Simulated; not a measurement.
# Pd3Ag, r2SCAN0: a self-consistent calculation at fixed positions

Program: an electronic-structure code (development build), plane waves with its own PAW datasets. The cell is a known structure type with other elements put in, then strained and with its atoms displaced. It was generated, and needn't be a real material.

## Input

Lengths are in Å, energies in eV and positions fractional. Keys for the starting density, mixing and convergence are left out.

```yaml
crystal:
  lattice:
    - [3.875953, 0.120414, 0.03202]
    - [0.120414, 3.866075, 0.012179]
    - [0.03202, 0.012179, 3.840561]
  atoms:
    - { symbol: Pd, position: [0.006906, 0.494356, 0.510509] }
    - { symbol: Pd, position: [0.485381, 0.017019, 0.507905] }
    - { symbol: Pd, position: [0.500779, 0.487937, 0.988717] }
    - { symbol: Ag, position: [0.998544, 0.005443, 0.962245] }
kpoints:
  mp_grid: { grid: [3, 3, 3], shift: [0, 0, 0] }
magnetization:
  spin_polarized: false
scf:
  occupations: { method: cold, width: 0.2897 }
hamiltonian:
  pseudopotentials: { kind: paw }
  xc: r2scan0
basis:
  ecutwfc: 500
```

## Result

The hybrid ran on the mesh above. Its free energy and density were then corrected to a 5×5×5 mesh, by adding the change that an r2SCAN run showed between the two meshes.

- Free energy: -28556.5934 eV per cell, -7139.1484 eV per atom (its zero depends on the PAW datasets)
- Valence electrons: 73
- k-points at the start of the run: 14
- Spin: not polarised

Electrons near each atom are the smooth valence density's integral over a sphere (radii in Å: Pd 1.40, Ag 1.40). The spheres may overlap, only waves up to 11 Å⁻¹ are summed, and the values aren't ionic charges.

| Atom | Electrons |
|---|---|
| Pd 1 | 17.53 |
| Pd 2 | 17.54 |
| Pd 3 | 17.51 |
| Ag 4 | 18.42 |

Long-wave Fourier components of the smooth valence density, as its integral over the cell times exp(-iG·r), in electrons:

| h k l | d, Å | Re | Im |
|---|---|---|---|
| 1 0 0 | 3.870 | 1.00 | -1.66 |
| 0 1 0 | 3.860 | 0.91 | -3.51 |
| 0 0 1 | 3.840 | 0.55 | 6.01 |
| 1 1 0 | 2.822 | 0.94 | 0.74 |
| 1 0 1 | 2.748 | 0.68 | 3.82 |
| 0 1 1 | 2.730 | 0.96 | 2.15 |
| 0 1 -1 | 2.715 | 0.49 | -1.49 |
| 1 0 -1 | 2.704 | 0.58 | -0.56 |
| 1 -1 0 | 2.652 | 1.14 | -1.60 |
| 1 1 1 | 2.292 | 36.4 | 2.11 |
| 1 1 -1 | 2.257 | 35.7 | -1.71 |
| 1 -1 1 | 2.190 | 34.2 | 2.56 |
| 1 -1 -1 | 2.175 | 34.0 | -1.11 |
| 2 0 0 | 1.935 | 29.1 | 0.75 |

This state isn't known to be the ground state.
